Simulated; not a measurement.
# O8KRu4, a composed functional: a self-consistent calculation at fixed positions

Program: an electronic-structure code (development build), plane waves with its own PAW datasets. The cell is a slab in vacuum. It was generated, and needn't be a real material.

## Input

Lengths are in Å, energies in eV and positions fractional. Keys for the starting density, mixing and convergence are left out.

```yaml
crystal:
  lattice:
    - [3.107852, 0.0, 0.0]
    - [-0.252087, 10.009606, 0.0]
    - [0.0, 0.0, 21.04434762]
  atoms:
    - { symbol: O, position: [0.307689, 0.086281, 0.52887018] }
    - { symbol: O, position: [0.762001, 0.209468, 0.42787518] }
    - { symbol: O, position: [0.331328, 0.389703, 0.4802579] }
    - { symbol: O, position: [0.82505, 0.297767, 0.57427762] }
    - { symbol: K, position: [0.271287, 0.729986, 0.50478518] }
    - { symbol: Ru, position: [0.269307, 0.070125, 0.4290985] }
    - { symbol: Ru, position: [0.775325, 0.368363, 0.42535394] }
    - { symbol: Ru, position: [0.330267, 0.406829, 0.5776545] }
    - { symbol: Ru, position: [0.814921, 0.094837, 0.58487718] }
    - { symbol: O, position: [0.791128, 0.534625, 0.56765708] }
    - { symbol: O, position: [0.770973, 0.619996, 0.40390893] }
    - { symbol: O, position: [0.741952, 0.948306, 0.43512755] }
    - { symbol: O, position: [0.820245, 0.897361, 0.59609107] }
kpoints:
  mp_grid: { grid: [6, 2, 1], shift: [0.5, 0.0, 0.0] }
magnetization:
  spin_polarized: false
scf:
  occupations: { method: fermi_dirac }
  lower_state_search: "off"
hamiltonian:
  pseudopotentials: { kind: paw }
  xc: { exchange: { rpbe: 0.46, b88: 0.54 }, correlation: pbesol }
efield:
  axis: 3
  dipole_correction: true
  amplitude: -0.263
basis:
  ecutwfc: 420
```

## Result

- Free energy: -29686.3710 eV per cell, -2283.5670 eV per atom (its zero depends on the PAW datasets)
- Energy extrapolated to zero smearing: -29686.1224 eV per cell
- Valence electrons: 121
- k-points at the start of the run: 6
- Spin: not polarised

Electrons near each atom are the smooth valence density's integral over a sphere (radii in Å: O 0.95, K 1.40, Ru 1.40). The spheres may overlap, only waves up to 11 Å⁻¹ are summed, and the values aren't ionic charges.

| Atom | Electrons |
|---|---|
| O 1 | 5.65 |
| O 2 | 6.02 |
| O 3 | 5.71 |
| O 4 | 5.78 |
| K 5 | 7.83 |
| Ru 6 | 15.28 |
| Ru 7 | 16.29 |
| Ru 8 | 15.66 |
| Ru 9 | 15.29 |
| O 10 | 5.60 |
| O 11 | 5.25 |
| O 12 | 5.58 |
| O 13 | 5.40 |

Long-wave Fourier components of the smooth valence density, as its integral over the cell times exp(-iG·r), in electrons:

| h k l | d, Å | Re | Im |
|---|---|---|---|
| 0 0 1 | 21.044 | -108 | 2.31 |
| 0 0 2 | 10.522 | 73.1 | -3.28 |
| 0 1 0 | 10.010 | 2.76 | -33.1 |
| 0 1 1 | 9.039 | -1.37 | 29.1 |
| 0 1 -1 | 9.039 | -3.08 | 29.4 |
| 0 1 2 | 7.252 | -0.17 | -17.7 |
| 0 1 -2 | 7.252 | 1.85 | -20.3 |
| 0 0 3 | 7.015 | -27.7 | 2.29 |
| 0 1 3 | 5.745 | 0.99 | 1.22 |
| 0 1 -3 | 5.745 | 0.71 | 8.89 |
| 0 0 4 | 5.261 | -14.8 | 0.26 |
| 0 2 0 | 5.005 | 15.6 | 2.74 |
| 0 2 1 | 4.869 | -16.1 | 0.30 |
| 0 2 -1 | 4.869 | -10.6 | -5.39 |

This state isn't known to be the ground state.
